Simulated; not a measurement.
# Ge3Nd3Ag3, PBE +U: a self-consistent calculation at fixed positions

Program: an electronic-structure code (development build), plane waves with its own PAW datasets. The cell is a known structure type with other elements put in, at an estimated volume. It was generated, and needn't be a real material.

## Input

Lengths are in Å, energies in eV and positions fractional. Keys for the starting density, mixing and convergence are left out.

```yaml
crystal:
  lattice:
    - [7.35433024, 0.0, 0.0]
    - [-3.67716512, 6.36903924, 0.0]
    - [0.0, 0.0, 4.31588773]
  atoms:
    - { symbol: Ge, position: [0.0, 0.0, 0.0], spin: 0.0 }
    - { symbol: Nd, position: [0.58159, 0.0, 0.0], spin: 3.0 }
    - { symbol: Nd, position: [0.41841, 0.41841, 0.0], spin: 3.0 }
    - { symbol: Nd, position: [0.0, 0.58159, 0.0], spin: 3.0 }
    - { symbol: Ge, position: [0.3333, 0.6667, 0.5], spin: 0.0 }
    - { symbol: Ge, position: [0.6667, 0.3333, 0.5], spin: 0.0 }
    - { symbol: Ag, position: [0.25011, 0.0, 0.5], spin: 0.0 }
    - { symbol: Ag, position: [0.74989, 0.74989, 0.5], spin: 0.0 }
    - { symbol: Ag, position: [0.0, 0.25011, 0.5], spin: 0.0 }
kpoints:
  mp_grid: { grid: [3, 3, 4], shift: [0.0, 0.0, 0.0] }
magnetization:
  spin_polarized: true
scf:
  occupations: { method: tetrahedron }
  lower_state_search: full
hamiltonian:
  pseudopotentials: { kind: paw }
  xc: pbe
  hubbard:
    projectors: all-electron-ortho-atomic
    sites: [{ species: Nd, l: f, u_eff: 4.68 }]
basis:
  ecutwfc: 420
```

## Result

- Free energy: -57653.1826 eV per cell, -6405.9092 eV per atom (its zero depends on the PAW datasets)
- Valence electrons: 141
- k-points at the start of the run: 19 (the crystal's symmetry wasn't imposed)
- Spin: collinear
- Total spin moment of the cell: about 3.0 μB

Electrons near each atom are the smooth valence density's integral over a sphere (radii in Å: Ge 1.40, Nd 1.40, Ag 1.40). The spheres may overlap, only waves up to 11 Å⁻¹ are summed, and the values aren't ionic charges. The spin moments are the program's own, from other spheres that don't overlap.

| Atom | Electrons | Spin moment, μB |
|---|---|---|
| Ge 1 | 12.91 | -0.01 |
| Nd 2 | 11.47 | 3.04 |
| Nd 3 | 11.47 | 3.04 |
| Nd 4 | 11.47 | -3.07 |
| Ge 5 | 13.03 | -0.01 |
| Ge 6 | 13.03 | -0.01 |
| Ag 7 | 18.02 | -0.01 |
| Ag 8 | 18.02 | -0.01 |
| Ag 9 | 18.03 | -0.01 |

Long-wave Fourier components of the smooth valence density, as the integral over the cell of the density times exp(-iG·r), in electrons:

| h k l | d, Å | Re | Im |
|---|---|---|---|
| 0 1 0 | 6.369 | 8.63 | 0.00 |
| 1 0 0 | 6.369 | 8.64 | 0.00 |
| 1 -1 0 | 6.369 | 8.62 | 0.00 |
| 0 0 1 | 4.316 | -30.0 | 0.00 |
| 1 1 0 | 3.677 | 8.19 | -13.8 |
| 1 -2 0 | 3.677 | 8.19 | -13.8 |
| 2 -1 0 | 3.677 | 8.19 | 13.8 |
| 0 1 1 | 3.573 | 1.35 | 0.00 |
| 0 1 -1 | 3.573 | 1.35 | 0.00 |
| 1 0 1 | 3.573 | 1.35 | 0.00 |
| 1 0 -1 | 3.573 | 1.35 | 0.00 |
| 1 -1 1 | 3.573 | 1.36 | 0.00 |
| 1 -1 -1 | 3.573 | 1.36 | 0.00 |
| 0 2 0 | 3.184 | 0.88 | 0.00 |

This state isn't known to be the ground state. An open f shell has many self-consistent states, and a run often ends in a higher one.
